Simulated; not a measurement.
# Nb2S8Ag2Br4, a composed functional: a self-consistent calculation at fixed positions

Program: an electronic-structure code (development build), plane waves with its own PAW datasets. The cell is a known structure type with other elements put in, at an estimated volume. It was generated, and needn't be a real material.

## Input

Lengths are in Å, energies in eV and positions fractional. Keys for the starting density, mixing and convergence are left out.

```yaml
crystal:
  lattice:
    - [-5.65675174, 0.0, 0.0]
    - [2.82837587, 0.0, 11.22575674]
    - [2.82837587, 6.47126232, 0.0]
  atoms:
    - { symbol: Nb, position: [0.625, 0.25, 0.25] }
    - { symbol: Nb, position: [0.375, 0.75, 0.75] }
    - { symbol: S, position: [0.7952, 0.3628, 0.0492] }
    - { symbol: S, position: [0.5676, 0.3628, 0.4508] }
    - { symbol: S, position: [0.8832, 0.1372, 0.4508] }
    - { symbol: S, position: [0.254, 0.1372, 0.0492] }
    - { symbol: S, position: [0.2048, 0.6372, 0.9508] }
    - { symbol: S, position: [0.4324, 0.6372, 0.5492] }
    - { symbol: S, position: [0.1168, 0.8628, 0.5492] }
    - { symbol: S, position: [0.746, 0.8628, 0.9508] }
    - { symbol: Ag, position: [0.125, 0.25, 0.25] }
    - { symbol: Ag, position: [0.875, 0.75, 0.75] }
    - { symbol: Br, position: [0.1952, 0.3904, 0.75] }
    - { symbol: Br, position: [0.5548, 0.1096, 0.75] }
    - { symbol: Br, position: [0.8048, 0.6096, 0.25] }
    - { symbol: Br, position: [0.4452, 0.8904, 0.25] }
kpoints:
  mp_grid: { grid: [4, 2, 3], shift: [0.5, 0.0, 0.5] }
magnetization:
  spin_polarized: false
scf:
  occupations: { method: fermi_dirac }
  lower_state_search: "off"
hamiltonian:
  pseudopotentials: { kind: paw }
  xc: { exchange: r2scan, correlation: pbesol }
basis:
  ecutwfc: 500
```

## Result

- Free energy: -42830.4902 eV per cell, -2676.9056 eV per atom (its zero depends on the PAW datasets)
- Energy extrapolated to zero smearing: -42830.2241 eV per cell
- Valence electrons: 140
- k-points at the start of the run: 12
- Spin: not polarised

Electrons near each atom are the smooth valence density's integral over a sphere (radii in Å: Nb 1.40, S 1.32, Ag 1.40, Br 1.40). The spheres may overlap, only waves up to 11 Å⁻¹ are summed, and the values aren't ionic charges.

| Atom | Electrons |
|---|---|
| Nb 1 | 12.15 |
| Nb 2 | 12.15 |
| S 3 | 5.38 |
| S 4 | 5.38 |
| S 5 | 5.38 |
| S 6 | 5.38 |
| S 7 | 5.38 |
| S 8 | 5.38 |
| S 9 | 5.38 |
| S 10 | 5.38 |
| Ag 11 | 18.24 |
| Ag 12 | 18.24 |
| Br 13 | 5.87 |
| Br 14 | 5.87 |
| Br 15 | 5.87 |
| Br 16 | 5.87 |

Long-wave Fourier components of the smooth valence density, as its integral over the cell times exp(-iG·r), in electrons:

| h k l | d, Å | Re | Im |
|---|---|---|---|
| 0 2 0 | 5.613 | -55.6 | 0.00 |
| 0 1 1 | 5.606 | -48.8 | 0.00 |
| 0 1 -1 | 5.606 | 48.8 | 0.00 |
| 1 0 0 | 5.051 | 3.26 | 0.00 |
| 1 0 -1 | 5.051 | 3.26 | 0.00 |
| 1 -1 0 | 5.051 | 3.26 | 0.00 |
| 1 -1 -1 | 5.051 | -3.26 | 0.00 |
| 1 1 0 | 4.261 | -7.81 | 0.00 |
| 1 1 -1 | 4.261 | 7.81 | 0.00 |
| 1 -2 0 | 4.261 | -7.81 | 0.00 |
| 1 -2 -1 | 4.261 | -7.81 | 0.00 |
| 1 2 0 | 3.394 | -11.0 | 0.00 |
| 1 2 -1 | 3.394 | -11.0 | 0.00 |
| 1 -3 0 | 3.394 | -11.0 | 0.00 |

This state isn't known to be the ground state.
